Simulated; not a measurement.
# ZnNd, PBE: a self-consistent calculation at fixed positions

Program: an electronic-structure code (development build), plane waves with its own PAW datasets. The cell is a known structure type with other elements put in, then strained and with its atoms displaced. It was generated, and needn't be a real material.

## Input

Lengths are in Å, energies in eV and positions fractional. Keys for the starting density, mixing and convergence are left out.

```yaml
crystal:
  lattice:
    - [3.620653, -0.147436, -0.046751]
    - [-0.147436, 3.554174, 0.082232]
    - [-0.046751, 0.082232, 3.638141]
  atoms:
    - { symbol: Zn, position: [0.497558, 0.546528, 0.397175] }
    - { symbol: Nd, position: [0.974376, 0.023699, 0.982775] }
kpoints:
  mp_grid: { grid: [5, 5, 5], shift: [0.5, 0.0, 0.0] }
magnetization:
  spin_polarized: false
scf:
  occupations: { method: fermi_dirac }
  lower_state_search: "off"
hamiltonian:
  pseudopotentials: { kind: paw }
  xc: pbe
basis:
  ecutwfc: 420
```

## Result

- Free energy: -10648.7966 eV per cell, -5324.3983 eV per atom (its zero depends on the PAW datasets)
- Energy extrapolated to zero smearing: -10648.5067 eV per cell
- Valence electrons: 26
- k-points at the start of the run: 63
- Spin: not polarised

Electrons near each atom are the smooth valence density's integral over a sphere (radii in Å: Zn 1.40, Nd 1.40). The spheres may overlap, only waves up to 11 Å⁻¹ are summed, and the values aren't ionic charges.

| Atom | Electrons |
|---|---|
| Zn 1 | 11.33 |
| Nd 2 | 11.60 |

Long-wave Fourier components of the smooth valence density, as its integral over the cell times exp(-iG·r), in electrons:

| h k l | d, Å | Re | Im |
|---|---|---|---|
| 0 0 1 | 3.635 | 0.59 | -4.79 |
| 1 0 0 | 3.611 | -1.38 | 1.16 |
| 0 1 0 | 3.543 | -1.05 | 1.51 |
| 1 -1 0 | 2.638 | 12.6 | 4.03 |
| 0 1 1 | 2.595 | 12.5 | 2.45 |
| 1 0 -1 | 2.591 | 11.5 | -4.27 |
| 1 0 1 | 2.533 | 10.9 | 6.01 |
| 0 1 -1 | 2.483 | 9.19 | -7.29 |
| 1 1 0 | 2.432 | 11.9 | -1.96 |
| 1 -1 -1 | 2.187 | -2.47 | 3.06 |
| 1 -1 1 | 2.086 | -0.47 | -3.86 |
| 1 1 1 | 2.035 | -2.60 | -1.89 |
| 1 1 -1 | 2.007 | -0.54 | 4.72 |
| 0 0 2 | 1.817 | 3.94 | 6.10 |

This state isn't known to be the ground state.
